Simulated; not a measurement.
# Rh2Fe2, PBE: a self-consistent calculation at fixed positions

Program: an electronic-structure code (development build), plane waves with its own PAW datasets. The cell is a known structure type with other elements put in, then strained and with its atoms displaced. It was generated, and needn't be a real material.

## Input

Lengths are in Å, energies in eV and positions fractional. Keys for the starting density, mixing and convergence are left out.

```yaml
crystal:
  lattice:
    - [4.220864, -0.068327, -0.040551]
    - [-0.082634, 5.121408, -0.047925]
    - [-0.01707, -0.042072, 4.467718]
  atoms:
    - { symbol: Rh, position: [0.050318, 0.189459, 0.248159] }
    - { symbol: Rh, position: [0.094114, 0.804293, 0.768328] }
    - { symbol: Fe, position: [0.481043, 0.646944, 0.228589] }
    - { symbol: Fe, position: [0.431164, 0.198049, 0.73884] }
kpoints:
  mp_grid: { grid: [4, 4, 4], shift: [0.5, 0.0, 0.0] }
magnetization:
  spin_polarized: false
scf:
  occupations: { method: gaussian, width: 0.0557 }
  lower_state_search: "off"
hamiltonian:
  pseudopotentials: { kind: paw }
  xc: pbe
basis:
  ecutwfc: 420
```

## Result

- Free energy: -21757.4192 eV per cell, -5439.3548 eV per atom (its zero depends on the PAW datasets)
- Energy extrapolated to zero smearing: -21757.4033 eV per cell
- Valence electrons: 66
- k-points at the start of the run: 32
- Spin: not polarised

Electrons near each atom are the smooth valence density's integral over a sphere (radii in Å: Rh 1.40, Fe 1.40). The spheres may overlap, only waves up to 11 Å⁻¹ are summed, and the values aren't ionic charges.

| Atom | Electrons |
|---|---|
| Rh 1 | 15.71 |
| Rh 2 | 15.78 |
| Fe 3 | 14.85 |
| Fe 4 | 15.06 |

Long-wave Fourier components of the smooth valence density, as the integral over the cell of the density times exp(-iG·r), in electrons:

| h k l | d, Å | Re | Im |
|---|---|---|---|
| 0 1 0 | 5.119 | 6.17 | -1.91 |
| 0 0 1 | 4.467 | 2.60 | -0.02 |
| 1 0 0 | 4.219 | -1.56 | -18.8 |
| 0 1 -1 | 3.398 | 0.06 | -7.47 |
| 0 1 1 | 3.334 | -1.49 | 13.9 |
| 1 -1 0 | 3.309 | 11.8 | -3.86 |
| 1 1 0 | 3.205 | 9.77 | -4.50 |
| 1 0 -1 | 3.089 | -5.77 | -0.11 |
| 1 0 1 | 3.046 | 6.41 | -1.07 |
| 1 -1 1 | 2.661 | 36.3 | -11.6 |
| 1 -1 -1 | 2.657 | -35.4 | 13.5 |
| 1 1 -1 | 2.632 | 32.2 | 6.47 |
| 1 1 1 | 2.577 | -27.0 | -8.42 |
| 0 2 0 | 2.559 | -24.6 | -16.6 |

This state isn't known to be the ground state. Spin polarisation was switched off, and a magnetic state may lie much lower.
